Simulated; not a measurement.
# Cu2Na2Te2, a composed functional: a self-consistent calculation at fixed positions

Program: an electronic-structure code (development build), plane waves with its own PAW datasets. The cell is strained, with displaced atoms. It was generated, and needn't be a real material.

## Input

Lengths are in Å, energies in eV and positions fractional. Keys for the starting density, mixing and convergence are left out.

```yaml
crystal:
  lattice:
    - [4.448027, 0.061301, 0.06498]
    - [0.061301, 4.262222, 0.034492]
    - [0.105482, 0.05599, 6.862533]
  atoms:
    - { symbol: Cu, position: [0.748801, 0.232181, 0.51568], spin: 1.0 }
    - { symbol: Cu, position: [0.234151, 0.757669, 0.508715], spin: 1.0 }
    - { symbol: Na, position: [0.238857, 0.244985, 0.169343], spin: 0.0 }
    - { symbol: Na, position: [0.762566, 0.742904, 0.831739], spin: 0.0 }
    - { symbol: Te, position: [0.219963, 0.259961, 0.721851], spin: 0.0 }
    - { symbol: Te, position: [0.776907, 0.745031, 0.282851], spin: 0.0 }
kpoints:
  mp_grid: { grid: [2, 3, 2], shift: [0, 0, 0] }
magnetization:
  spin_polarized: true
scf:
  occupations: { method: fermi_dirac }
hamiltonian:
  pseudopotentials: { kind: paw }
  xc:
    exchange: pbe
    correlation: pbe
    exx: { coeff: 0.161, omega: 0.224 }
basis:
  ecutwfc: 420
```

## Result

The hybrid ran on the mesh above. Its free energy and density were then corrected to a 4×4×3 mesh, by adding the change that a PBE run showed between the two meshes.

- Free energy: -30190.9005 eV per cell, -5031.8167 eV per atom (its zero depends on the PAW datasets)
- Valence electrons: 88
- k-points at the start of the run: 8
- Spin: collinear, with every site's spin moment under 0.01 μB

Electrons near each atom are the smooth valence density's integral over a sphere (radii in Å: Cu 1.40, Na 1.40, Te 1.40). The spheres may overlap, only waves up to 11 Å⁻¹ are summed, and the values aren't ionic charges.

| Atom | Electrons |
|---|---|
| Cu 1 | 18.55 |
| Cu 2 | 18.57 |
| Na 3 | 8.31 |
| Na 4 | 8.31 |
| Te 5 | 14.33 |
| Te 6 | 14.26 |

Long-wave Fourier components of the smooth valence density, as the integral over the cell of the density times exp(-iG·r), in electrons:

| h k l | d, Å | Re | Im |
|---|---|---|---|
| 0 0 1 | 6.860 | -33.1 | 2.78 |
| 1 0 0 | 4.445 | 7.09 | 0.13 |
| 0 1 0 | 4.261 | 1.42 | 0.10 |
| 1 0 1 | 3.782 | 6.77 | 0.04 |
| 1 0 -1 | 3.681 | -9.84 | -0.66 |
| 0 1 1 | 3.645 | 7.37 | -1.02 |
| 0 1 -1 | 3.594 | -11.9 | 0.18 |
| 0 0 2 | 3.430 | 3.59 | -4.10 |
| 1 1 0 | 3.119 | -3.16 | 2.21 |
| 1 -1 0 | 3.034 | 2.64 | -0.72 |
| 1 1 1 | 2.875 | -30.1 | -0.59 |
| 1 1 -1 | 2.806 | -32.4 | -4.76 |
| 1 -1 1 | 2.784 | 28.0 | -1.94 |
| 1 -1 -1 | 2.765 | 33.8 | 2.57 |

This state isn't known to be the ground state.
